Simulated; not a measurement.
# OsO, ωPBEh: a self-consistent calculation at fixed positions

Program: an electronic-structure code (development build), plane waves with its own PAW datasets. The cell is a known structure type with other elements put in, then strained and with its atoms displaced. It was generated, and needn't be a real material.

## Input

Lengths are in Å, energies in eV and positions fractional. Keys for the starting density, mixing and convergence are left out.

```yaml
crystal:
  lattice:
    - [-0.008271, 2.06224, 2.054451]
    - [2.052673, -0.003827, 2.050008]
    - [2.050042, 2.055165, -0.001196]
  atoms:
    - { symbol: Os, position: [0.956569, 0.978716, 0.993439], spin: 2.0 }
    - { symbol: O, position: [0.52423, 0.524068, 0.425797], spin: 0.0 }
kpoints:
  mp_grid: { grid: [5, 5, 5], shift: [0, 0, 0] }
magnetization:
  spin_polarized: true
scf:
  occupations: { method: fermi_dirac }
hamiltonian:
  pseudopotentials: { kind: paw }
  xc: wpbeh
basis:
  ecutwfc: 420
```

## Result

The hybrid ran on the mesh above. Its free energy and density were then corrected to a 7×7×7 mesh, by adding the change that a PBE run showed between the two meshes.

- Free energy: -11936.1760 eV per cell, -5968.0880 eV per atom (its zero depends on the PAW datasets)
- Valence electrons: 22
- k-points at the start of the run: 63
- Spin: collinear
- Total spin moment of the cell: about -0.2 μB

Electrons near each atom are the smooth valence density's integral over a sphere (radii in Å: Os 1.40, O 0.95). The spheres may overlap, only waves up to 11 Å⁻¹ are summed, and the values aren't ionic charges. The spin moments are the program's own, from other spheres that don't overlap.

| Atom | Electrons | Spin moment, μB |
|---|---|---|
| Os 1 | 15.88 | -0.11 |
| O 2 | 6.10 | 0.00 |

Long-wave Fourier components of the smooth valence density, as its integral over the cell times exp(-iG·r), in electrons:

| h k l | d, Å | Re | Im |
|---|---|---|---|
| 1 0 0 | 2.382 | 3.07 | 2.48 |
| 0 1 0 | 2.375 | 3.27 | 1.51 |
| 0 0 1 | 2.371 | 3.65 | -1.41 |
| 1 1 1 | 2.369 | 2.63 | 2.43 |
| 1 0 1 | 2.061 | 8.12 | 2.64 |
| 0 1 1 | 2.055 | 8.28 | 1.90 |
| 1 1 0 | 2.053 | 7.95 | 1.21 |
| 1 -1 0 | 1.459 | 4.15 | 0.33 |
| 2 1 1 | 1.455 | 3.55 | 1.58 |
| 1 0 -1 | 1.454 | 3.74 | -0.49 |
| 0 1 -1 | 1.453 | 3.78 | -0.81 |
| 1 1 2 | 1.451 | 3.49 | 2.14 |
| 1 2 1 | 1.450 | 3.73 | 1.31 |
| 2 0 1 | 1.244 | -0.15 | 0.51 |

This state isn't known to be the ground state.
